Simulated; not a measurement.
# O8Mg2Ga2, r2SCAN: a self-consistent calculation at fixed positions

Program: an electronic-structure code (development build), plane waves with its own PAW datasets. The cell is a known structure type with other elements put in, at an estimated volume. It was generated, and needn't be a real material.

## Input

Lengths are in Å, energies in eV and positions fractional. Keys for the starting density, mixing and convergence are left out.

```yaml
crystal:
  lattice:
    - [0.0, 3.837871, 0.0]
    - [6.406404, -1.918935, 0.0]
    - [2.057609, 0.0, -6.370485]
  atoms:
    - { symbol: O, position: [0.11344, 0.27468, 0.4853] }
    - { symbol: O, position: [0.83876, 0.72532, 0.5147] }
    - { symbol: O, position: [0.25313, 0.51886, 0.8539] }
    - { symbol: O, position: [0.73427, 0.48114, 0.1461] }
    - { symbol: Mg, position: [0.10317, 0.20634, 0.76946] }
    - { symbol: Mg, position: [0.89683, 0.79366, 0.23054] }
    - { symbol: O, position: [0.37116, 0.72492, 0.201] }
    - { symbol: O, position: [0.64624, 0.27508, 0.799] }
    - { symbol: O, position: [0.08013, 0.10966, 0.1391] }
    - { symbol: O, position: [0.97047, 0.89034, 0.8609] }
    - { symbol: Ga, position: [0.20479, 0.39422, 0.18645] }
    - { symbol: Ga, position: [0.81057, 0.60578, 0.81355] }
kpoints:
  mp_grid: { grid: [5, 3, 3], shift: [0.0, 0.0, 0.5] }
magnetization:
  spin_polarized: false
scf:
  occupations: { method: fermi_dirac }
  lower_state_search: "off"
hamiltonian:
  pseudopotentials: { kind: paw }
  xc: r2scan
basis:
  ecutwfc: 500
```

## Result

- Free energy: -15972.2708 eV per cell, -1331.0226 eV per atom (its zero depends on the PAW datasets)
- Energy extrapolated to zero smearing: -15971.9664 eV per cell
- Valence electrons: 94
- k-points at the start of the run: 23
- Spin: not polarised

Electrons near each atom are the smooth valence density's integral over a sphere (radii in Å: O 0.95, Mg 1.40, Ga 1.40). The spheres may overlap, only waves up to 11 Å⁻¹ are summed, and the values aren't ionic charges.

| Atom | Electrons |
|---|---|
| O 1 | 5.50 |
| O 2 | 5.50 |
| O 3 | 5.65 |
| O 4 | 5.65 |
| Mg 5 | 10.16 |
| Mg 6 | 10.16 |
| O 7 | 5.48 |
| O 8 | 5.48 |
| O 9 | 5.51 |
| O 10 | 5.51 |
| Ga 11 | 12.68 |
| Ga 12 | 12.68 |

Long-wave Fourier components of the smooth valence density, as its integral over the cell times exp(-iG·r), in electrons:

| h k l | d, Å | Re | Im |
|---|---|---|---|
| 0 0 1 | 6.370 | 17.4 | 0.00 |
| 0 1 0 | 6.096 | -19.2 | 0.00 |
| 0 1 1 | 5.291 | 0.48 | 0.00 |
| 0 1 -1 | 3.853 | -11.9 | 0.00 |
| 1 0 0 | 3.661 | 27.1 | -0.48 |
| 1 -1 0 | 3.661 | 27.1 | -0.48 |
| 1 0 1 | 3.309 | -8.56 | -0.09 |
| 1 -1 -1 | 3.309 | -8.56 | -0.09 |
| 0 1 2 | 3.265 | 2.55 | 0.00 |
| 0 0 2 | 3.185 | -29.4 | 0.00 |
| 0 2 1 | 3.153 | 29.1 | 0.00 |
| 1 0 -1 | 3.055 | 10.5 | -3.43 |
| 1 -1 1 | 3.055 | 10.5 | -3.43 |
| 0 2 0 | 3.048 | -14.4 | 0.00 |

This state isn't known to be the ground state.
